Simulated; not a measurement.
# YPd3, r2SCAN: a self-consistent calculation at fixed positions

Program: an electronic-structure code (development build), plane waves with its own PAW datasets. The cell is strained, with displaced atoms. It was generated, and needn't be a real material.

## Input

Lengths are in Å, energies in eV and positions fractional. Keys for the starting density, mixing and convergence are left out.

```yaml
crystal:
  lattice:
    - [4.150589, 0.003818, -0.01264]
    - [0.003818, 4.019061, -0.02001]
    - [-0.01264, -0.02001, 3.971675]
  atoms:
    - { symbol: "Y", position: [0.02613, 0.039063, 0.980318] }
    - { symbol: Pd, position: [0.997628, 0.502881, 0.508207] }
    - { symbol: Pd, position: [0.525648, 0.981784, 0.493492] }
    - { symbol: Pd, position: [0.525441, 0.494378, 0.032945] }
kpoints:
  mp_grid: { grid: [4, 5, 5], shift: [0.5, 0.5, 0.0] }
magnetization:
  spin_polarized: false
scf:
  occupations: { method: fermi_dirac }
  lower_state_search: "off"
hamiltonian:
  pseudopotentials: { kind: paw }
  xc: r2scan
basis:
  ecutwfc: 500
```

## Result

- Free energy: -24820.2436 eV per cell, -6205.0609 eV per atom (its zero depends on the PAW datasets)
- Energy extrapolated to zero smearing: -24820.2153 eV per cell
- Valence electrons: 65
- k-points at the start of the run: 50
- Spin: not polarised

Electrons near each atom are the smooth valence density's integral over a sphere (radii in Å: Y 1.40, Pd 1.40). The spheres may overlap, only waves up to 11 Å⁻¹ are summed, and the values aren't ionic charges.

| Atom | Electrons |
|---|---|
| Y 1 | 9.11 |
| Pd 2 | 17.48 |
| Pd 3 | 17.46 |
| Pd 4 | 17.47 |

Long-wave Fourier components of the smooth valence density, as its integral over the cell times exp(-iG·r), in electrons:

| h k l | d, Å | Re | Im |
|---|---|---|---|
| 1 0 0 | 4.151 | -6.86 | 3.60 |
| 0 1 0 | 4.019 | -7.39 | -0.37 |
| 0 0 1 | 3.971 | -7.39 | -1.85 |
| 1 1 0 | 2.890 | -6.81 | -2.84 |
| 1 -1 0 | 2.885 | -6.12 | 0.93 |
| 1 0 -1 | 2.878 | -6.70 | -4.96 |
| 1 0 1 | 2.861 | -5.62 | 2.90 |
| 0 1 -1 | 2.839 | -6.23 | -4.90 |
| 0 1 1 | 2.811 | -5.99 | -1.19 |
| 1 1 -1 | 2.350 | 30.7 | -1.51 |
| 1 -1 1 | 2.337 | 30.1 | -5.12 |
| 1 -1 -1 | 2.331 | 30.5 | -2.13 |
| 1 1 1 | 2.324 | 30.2 | -4.54 |
| 2 0 0 | 2.075 | 25.5 | -5.67 |

This state isn't known to be the ground state.
